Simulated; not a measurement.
# SnNbRh, PBE: a self-consistent calculation at fixed positions

Program: an electronic-structure code (development build), plane waves with its own PAW datasets. The cell is strained, with displaced atoms. It was generated, and needn't be a real material.

## Input

Lengths are in Å, energies in eV and positions fractional. Keys for the starting density, mixing and convergence are left out.

```yaml
crystal:
  lattice:
    - [0.226544, 3.189955, 3.174339]
    - [3.192555, 0.186081, 3.214802]
    - [3.239862, 3.277726, 0.138773]
  atoms:
    - { symbol: Sn, position: [0.227033, 0.259059, 0.244841] }
    - { symbol: Nb, position: [0.018134, 0.984698, 0.983108] }
    - { symbol: Rh, position: [0.477248, 0.507221, 0.482728] }
kpoints:
  mp_grid: { grid: [5, 5, 5], shift: [0.0, 0.0, 0.5] }
magnetization:
  spin_polarized: false
scf:
  occupations: { method: fermi_dirac }
  lower_state_search: "off"
hamiltonian:
  pseudopotentials: { kind: paw }
  xc: pbe
basis:
  ecutwfc: 420
```

## Result

- Free energy: -16978.2216 eV per cell, -5659.4072 eV per atom (its zero depends on the PAW datasets)
- Energy extrapolated to zero smearing: -16978.1686 eV per cell
- Valence electrons: 44
- k-points at the start of the run: 63
- Spin: not polarised

Electrons near each atom are the smooth valence density's integral over a sphere (radii in Å: Sn 1.40, Nb 1.40, Rh 1.40). The spheres may overlap, only waves up to 11 Å⁻¹ are summed, and the values aren't ionic charges.

| Atom | Electrons |
|---|---|
| Sn 1 | 12.78 |
| Nb 2 | 11.25 |
| Rh 3 | 16.23 |

Long-wave Fourier components of the smooth valence density, as the integral over the cell of the density times exp(-iG·r), in electrons:

| h k l | d, Å | Re | Im |
|---|---|---|---|
| 1 1 1 | 3.818 | -5.18 | 7.84 |
| 0 0 1 | 3.599 | -3.88 | -9.84 |
| 0 1 0 | 3.528 | -4.76 | -7.88 |
| 1 0 0 | 3.465 | -2.78 | -11.6 |
| 1 0 1 | 3.131 | 9.40 | 1.22 |
| 1 1 0 | 3.120 | 9.57 | 0.23 |
| 0 1 1 | 3.090 | 9.33 | 2.32 |
| 1 1 2 | 2.301 | 18.5 | 4.35 |
| 1 2 1 | 2.259 | 18.4 | 2.46 |
| 2 1 1 | 2.241 | 17.8 | 4.10 |
| 0 1 -1 | 2.180 | 17.5 | -1.73 |
| 1 0 -1 | 2.137 | 17.1 | -0.05 |
| 1 -1 0 | 2.110 | 16.6 | 1.61 |
| 2 1 2 | 1.958 | -0.69 | -7.31 |

This state isn't known to be the ground state.
